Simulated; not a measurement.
# P2Sr2Ag2, a composed functional: a self-consistent calculation at fixed positions

Program: an electronic-structure code (development build), plane waves with its own PAW datasets. The cell is a known structure type with other elements put in, at an estimated volume, with no exact symmetry. It was generated, and needn't be a real material.

## Input

Lengths are in Å, energies in eV and positions fractional. Keys for the starting density, mixing and convergence are left out.

```yaml
crystal:
  lattice:
    - [4.48000015, -0.03912104, -0.13004573]
    - [-2.27387947, 3.84958762, -0.03805696]
    - [-0.24274905, -0.22217882, 8.49844355]
  atoms:
    - { symbol: P, position: [0.3739, 0.684876, 0.237432] }
    - { symbol: P, position: [0.64667, 0.373185, 0.747188] }
    - { symbol: Sr, position: [0.012783, 0.977931, 0.023045] }
    - { symbol: Sr, position: [0.991937, 0.035164, 0.488186] }
    - { symbol: Ag, position: [0.358216, 0.696128, 0.734729] }
    - { symbol: Ag, position: [0.594707, 0.326478, 0.236657] }
kpoints:
  mp_grid: { grid: [5, 5, 2], shift: [0.0, 0.0, 0.5] }
magnetization:
  spin_polarized: false
scf:
  occupations: { method: gaussian, width: 0.2881 }
  lower_state_search: "off"
hamiltonian:
  pseudopotentials: { kind: paw }
  xc: { exchange: b88, correlation: lyp }
basis:
  ecutwfc: 420
```

## Result

- Free energy: -23848.1111 eV per cell, -3974.6852 eV per atom (its zero depends on the PAW datasets)
- Energy extrapolated to zero smearing: -23848.0993 eV per cell
- Valence electrons: 68
- k-points at the start of the run: 25
- Spin: not polarised

Electrons near each atom are the smooth valence density's integral over a sphere (radii in Å: P 1.39, Sr 1.40, Ag 1.40). The spheres may overlap, only waves up to 11 Å⁻¹ are summed, and the values aren't ionic charges.

| Atom | Electrons |
|---|---|
| P 1 | 4.70 |
| P 2 | 4.50 |
| Sr 3 | 8.08 |
| Sr 4 | 8.03 |
| Ag 5 | 18.19 |
| Ag 6 | 18.33 |

Long-wave Fourier components of the smooth valence density, as the integral over the cell of the density times exp(-iG·r), in electrons:

| h k l | d, Å | Re | Im |
|---|---|---|---|
| 0 0 1 | 8.479 | 0.00 | -1.87 |
| 0 0 2 | 4.239 | -23.9 | -7.01 |
| 1 -1 0 | 3.896 | 0.71 | -1.94 |
| 1 0 0 | 3.829 | -13.2 | -3.14 |
| 0 1 0 | 3.825 | -3.12 | 0.96 |
| 1 0 -1 | 3.595 | -15.2 | -1.03 |
| 1 -1 -1 | 3.572 | 21.6 | 1.57 |
| 0 1 -1 | 3.559 | 21.3 | 0.01 |
| 1 -1 1 | 3.509 | -20.4 | -11.0 |
| 0 1 1 | 3.419 | -21.3 | -0.25 |
| 1 0 1 | 3.393 | 14.4 | 2.62 |
| 1 0 -2 | 2.957 | 30.0 | -0.46 |
| 0 1 -2 | 2.919 | 19.2 | -2.64 |
| 1 -1 -2 | 2.902 | 17.3 | 1.13 |

This state isn't known to be the ground state.
